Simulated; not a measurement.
# Pb4, r2SCAN: a self-consistent calculation at fixed positions

Program: an electronic-structure code (development build), plane waves with its own PAW datasets. The cell is a known structure type with other elements put in, at an estimated volume. It was generated, and needn't be a real material.

## Input

Lengths are in Å, energies in eV and positions fractional. Keys for the starting density, mixing and convergence are left out.

```yaml
crystal:
  lattice:
    - [1.797669, 3.113652, 0.0]
    - [-1.797669, 3.113652, 0.0]
    - [0.0, 0.0, 11.642933]
  atoms:
    - { symbol: Pb, position: [0.0, 0.0, 0.0] }
    - { symbol: Pb, position: [0.0, 0.0, 0.5] }
    - { symbol: Pb, position: [0.33333, 0.33334, 0.75] }
    - { symbol: Pb, position: [0.66666, 0.66667, 0.25] }
kpoints:
  mp_grid: { grid: [6, 6, 2], shift: [0.0, 0.0, 0.0] }
magnetization:
  spin_polarized: false
scf:
  occupations: { method: fermi_dirac, width: 0.0806 }
  lower_state_search: "off"
hamiltonian:
  pseudopotentials: { kind: paw }
  xc: r2scan
basis:
  ecutwfc: 500
```

## Result

- Free energy: -47683.2480 eV per cell, -11920.8120 eV per atom (its zero depends on the PAW datasets)
- Energy extrapolated to zero smearing: -47683.2065 eV per cell
- Valence electrons: 56
- k-points at the start of the run: 14
- Spin: not polarised

Electrons near each atom are the smooth valence density's integral over a sphere (radii in Å: Pb 1.40). The spheres may overlap, only waves up to 11 Å⁻¹ are summed, and the values aren't ionic charges.

| Atom | Electrons |
|---|---|
| Pb 1 | 11.93 |
| Pb 2 | 11.93 |
| Pb 3 | 11.93 |
| Pb 4 | 11.93 |

Long-wave Fourier components of the smooth valence density, as its integral over the cell times exp(-iG·r), in electrons:

| h k l | d, Å | Re | Im |
|---|---|---|---|
| 0 1 0 | 3.114 | 7.75 | 0.00 |
| 1 0 0 | 3.114 | 7.75 | 0.00 |
| 1 1 0 | 3.114 | 7.75 | 0.00 |
| 0 1 1 | 3.008 | 13.0 | 0.00 |
| 0 1 -1 | 3.008 | -13.0 | 0.00 |
| 1 0 1 | 3.008 | 13.0 | 0.00 |
| 1 0 -1 | 3.008 | -13.0 | 0.00 |
| 1 1 1 | 3.008 | -13.0 | 0.00 |
| 1 1 -1 | 3.008 | 13.0 | 0.00 |
| 0 0 4 | 2.911 | 28.8 | 0.00 |
| 0 1 2 | 2.746 | 20.3 | 0.00 |
| 0 1 -2 | 2.746 | 20.3 | 0.00 |
| 1 0 2 | 2.746 | 20.3 | 0.00 |
| 1 0 -2 | 2.746 | 20.3 | 0.00 |

This state isn't known to be the ground state.
